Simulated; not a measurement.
# Sb4Cl4Hg6, a composed functional: a self-consistent calculation at fixed positions

Program: an electronic-structure code (development build), plane waves with its own PAW datasets. The cell is a known structure type with other elements put in, at an estimated volume, with no exact symmetry. It was generated, and needn't be a real material.

## Input

Lengths are in Å, energies in eV and positions fractional. Keys for the starting density, mixing and convergence are left out.

```yaml
crystal:
  lattice:
    - [-4.51199816, 4.06781916, 4.52747056]
    - [4.54275481, -4.35429828, 4.84470634]
    - [4.61011483, 4.45241495, -4.81395068]
  atoms:
    - { symbol: Sb, position: [0.56196, 0.538636, 0.548156] }
    - { symbol: Sb, position: [0.508811, 0.990867, 0.97505] }
    - { symbol: Sb, position: [0.949661, 0.486274, 0.996177] }
    - { symbol: Sb, position: [0.997934, 0.972427, 0.504822] }
    - { symbol: Cl, position: [0.063226, 0.021993, 0.043719] }
    - { symbol: Cl, position: [0.500185, 0.982329, 0.433177] }
    - { symbol: Cl, position: [0.454317, 0.523931, 0.017704] }
    - { symbol: Cl, position: [0.991062, 0.476599, 0.486997] }
    - { symbol: Hg, position: [0.273533, 0.561771, 0.293868] }
    - { symbol: Hg, position: [0.760116, 0.976783, 0.19914] }
    - { symbol: Hg, position: [0.28775, 0.249619, 0.53848] }
    - { symbol: Hg, position: [0.157234, 0.719844, 0.920402] }
    - { symbol: Hg, position: [0.525334, 0.269323, 0.258909] }
    - { symbol: Hg, position: [0.933299, 0.179576, 0.723478] }
kpoints:
  mp_grid: { grid: [3, 3, 3], shift: [0.5, 0.0, 0.5] }
magnetization:
  spin_polarized: false
scf:
  occupations: { method: fermi_dirac, width: 0.0458 }
  lower_state_search: "off"
hamiltonian:
  pseudopotentials: { kind: paw }
  xc: { exchange: rpw86, correlation: lyp }
basis:
  ecutwfc: 420
```

## Result

- Free energy: -113778.7264 eV per cell, -8127.0519 eV per atom (its zero depends on the PAW datasets)
- Energy extrapolated to zero smearing: -113778.6916 eV per cell
- Valence electrons: 208
- k-points at the start of the run: 14
- Spin: not polarised

Electrons near each atom are the smooth valence density's integral over a sphere (radii in Å: Sb 1.40, Cl 1.28, Hg 1.40). The spheres may overlap, only waves up to 11 Å⁻¹ are summed, and the values aren't ionic charges.

| Atom | Electrons |
|---|---|
| Sb 1 | 13.46 |
| Sb 2 | 13.85 |
| Sb 3 | 13.42 |
| Sb 4 | 13.64 |
| Cl 5 | 6.23 |
| Cl 6 | 6.24 |
| Cl 7 | 6.18 |
| Cl 8 | 6.20 |
| Hg 9 | 18.91 |
| Hg 10 | 19.24 |
| Hg 11 | 18.73 |
| Hg 12 | 18.71 |
| Hg 13 | 18.86 |
| Hg 14 | 18.91 |

Long-wave Fourier components of the smooth valence density, as its integral over the cell times exp(-iG·r), in electrons:

| h k l | d, Å | Re | Im |
|---|---|---|---|
| 0 1 0 | 6.568 | 3.46 | -20.0 |
| 1 0 -1 | 6.517 | 4.69 | -26.6 |
| 0 1 -1 | 6.505 | 3.27 | 27.4 |
| 0 0 1 | 6.301 | -4.14 | -20.0 |
| 1 -1 0 | 6.161 | -0.46 | 20.2 |
| 1 0 0 | 6.102 | 2.84 | -15.6 |
| 1 1 -1 | 4.678 | -51.8 | 3.38 |
| 1 -1 -1 | 4.575 | -53.6 | -1.22 |
| 1 -1 1 | 4.253 | -47.3 | -0.24 |
| 1 1 -2 | 3.835 | -15.6 | -29.4 |
| 0 2 -1 | 3.822 | -4.39 | 27.8 |
| 1 0 -2 | 3.764 | -14.9 | -20.8 |
| 1 -2 0 | 3.722 | 15.8 | 33.6 |
| 0 1 1 | 3.699 | 5.92 | 26.8 |

This state isn't known to be the ground state.
